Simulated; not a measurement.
# Tl2Ge4Si2Li, r2SCAN: a self-consistent calculation at fixed positions

Program: an electronic-structure code (development build), plane waves with its own PAW datasets. The cell is a known structure type with other elements put in, at an estimated volume. It was generated, and needn't be a real material.

## Input

Lengths are in Å, energies in eV and positions fractional. Keys for the starting density, mixing and convergence are left out.

```yaml
crystal:
  lattice:
    - [4.074256, 0.0, 0.0]
    - [2.037128, -10.350923, 0.0]
    - [0.0, 0.0, -4.294566]
  atoms:
    - { symbol: Tl, position: [0.16537, 0.66926, 0.0] }
    - { symbol: Tl, position: [0.83463, 0.33074, 0.0] }
    - { symbol: Ge, position: [0.05651, 0.88698, 0.5] }
    - { symbol: Ge, position: [0.94349, 0.11302, 0.5] }
    - { symbol: Ge, position: [0.4433, 0.1134, 0.0] }
    - { symbol: Ge, position: [0.5567, 0.8866, 0.0] }
    - { symbol: Si, position: [0.28647, 0.42706, 0.5] }
    - { symbol: Si, position: [0.71353, 0.57294, 0.5] }
    - { symbol: Li, position: [0.0, 0.0, 0.0] }
kpoints:
  mp_grid: { grid: [5, 2, 4], shift: [0.0, 0.0, 0.0] }
magnetization:
  spin_polarized: false
scf:
  occupations: { method: fermi_dirac }
  lower_state_search: "off"
hamiltonian:
  pseudopotentials: { kind: paw }
  xc: r2scan
basis:
  ecutwfc: 500
```

## Result

- Free energy: -41606.7298 eV per cell, -4622.9700 eV per atom (its zero depends on the PAW datasets)
- Energy extrapolated to zero smearing: -41606.6472 eV per cell
- Valence electrons: 93
- k-points at the start of the run: 18
- Spin: not polarised

Electrons near each atom are the smooth valence density's integral over a sphere (radii in Å: Tl 1.40, Ge 1.40, Si 1.40, Li 1.40). The spheres may overlap, only waves up to 11 Å⁻¹ are summed, and the values aren't ionic charges.

| Atom | Electrons |
|---|---|
| Tl 1 | 11.29 |
| Tl 2 | 11.29 |
| Ge 3 | 12.94 |
| Ge 4 | 12.94 |
| Ge 5 | 12.98 |
| Ge 6 | 12.98 |
| Si 7 | 3.03 |
| Si 8 | 3.03 |
| Li 9 | 3.80 |

Long-wave Fourier components of the smooth valence density, as its integral over the cell times exp(-iG·r), in electrons:

| h k l | d, Å | Re | Im |
|---|---|---|---|
| 0 1 0 | 10.351 | 25.3 | 0.00 |
| 0 2 0 | 5.176 | 1.90 | 0.00 |
| 0 0 1 | 4.295 | 16.6 | 0.00 |
| 1 0 0 | 3.998 | 10.3 | 0.00 |
| 1 1 0 | 3.998 | 10.3 | 0.00 |
| 0 1 1 | 3.967 | -3.01 | 0.00 |
| 0 1 -1 | 3.967 | -3.01 | 0.00 |
| 1 2 0 | 3.508 | -12.0 | 0.00 |
| 1 -1 0 | 3.508 | -12.0 | 0.00 |
| 0 3 0 | 3.450 | -4.90 | 0.00 |
| 0 2 1 | 3.305 | -7.74 | 0.00 |
| 0 2 -1 | 3.305 | -7.74 | 0.00 |
| 1 0 1 | 2.926 | -26.6 | 0.00 |
| 1 0 -1 | 2.926 | -26.6 | 0.00 |

This state isn't known to be the ground state.
